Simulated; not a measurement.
# Mn2Se2, r2SCAN with spin-orbit coupling: a self-consistent calculation at fixed positions

Program: an electronic-structure code (development build), plane waves with its own PAW datasets. The cell is a known structure type with other elements put in, at an estimated volume. It was generated, and needn't be a real material.

## Input

Lengths are in Å, energies in eV and positions fractional. Keys for the starting density, mixing and convergence are left out.

```yaml
crystal:
  lattice:
    - [3.739231, 0.0, 0.0]
    - [-1.869616, 3.238272, 0.0]
    - [0.0, 0.0, 6.109238]
  atoms:
    - { symbol: Mn, position: [0.0, 0.0, 0.0], spin: 4.5, spin_axis: [0.0, 0.0, 1.0] }
    - { symbol: Mn, position: [0.0, 0.0, 0.5], spin: -4.5, spin_axis: [0.0, 0.0, 1.0] }
    - { symbol: Se, position: [0.33333, 0.66667, 0.25] }
    - { symbol: Se, position: [0.66666, 0.33333, 0.75] }
kpoints:
  mp_grid: { grid: [6, 6, 3], shift: [0.0, 0.0, 0.5] }
magnetization:
  noncollinear: true
  spin_orbit: true
scf:
  occupations: { method: gaussian, width: 0.1179 }
hamiltonian:
  pseudopotentials: { kind: paw_fr }
  xc: r2scan
basis:
  ecutwfc: 500
```

## Result

- Free energy: -18759.0719 eV per cell, -4689.7680 eV per atom (its zero depends on the PAW datasets)
- Energy extrapolated to zero smearing: -18759.0719 eV per cell
- Valence electrons: 62
- k-points at the start of the run: 14
- Spin: spinor wavefunctions
- Total spin moment of the cell: about (0.0, 0.0, 0.0) μB

Electrons near each atom are the smooth valence density's integral over a sphere (radii in Å: Mn 1.40, Se 1.40). The spheres may overlap, only waves up to 11 Å⁻¹ are summed, and the values aren't ionic charges. The spin moments are the program's own, under a smooth weight round each atom that overlaps its neighbours', so an atom can show some of a neighbour's spin and they needn't add up to the total.

| Atom | Electrons | Spin moment (x, y, z), μB |
|---|---|---|
| Mn 1 | 14.08 | 0.00, 0.00, 3.98 |
| Mn 2 | 14.08 | 0.00, 0.00, -3.98 |
| Se 3 | 15.33 | 0.00, 0.00, 0.00 |
| Se 4 | 15.33 | 0.00, 0.00, 0.00 |

Long-wave Fourier components of the smooth valence density, as its integral over the cell times exp(-iG·r), in electrons:

| h k l | d, Å | Re | Im |
|---|---|---|---|
| 0 1 0 | 3.238 | 10.1 | 0.00 |
| 1 0 0 | 3.238 | 10.1 | 0.00 |
| 1 -1 0 | 3.238 | 10.1 | 0.00 |
| 0 0 2 | 3.055 | -1.28 | 0.00 |
| 0 1 1 | 2.861 | 18.4 | 0.00 |
| 0 1 -1 | 2.861 | -18.4 | 0.00 |
| 1 0 1 | 2.861 | -18.4 | 0.00 |
| 1 0 -1 | 2.861 | 18.4 | 0.00 |
| 1 -1 1 | 2.861 | 18.4 | 0.00 |
| 1 -1 -1 | 2.861 | -18.4 | 0.00 |
| 0 1 2 | 2.222 | 25.3 | 0.00 |
| 0 1 -2 | 2.222 | 25.3 | 0.00 |
| 1 0 2 | 2.222 | 25.3 | 0.00 |
| 1 0 -2 | 2.222 | 25.3 | 0.00 |

This state isn't known to be the ground state.
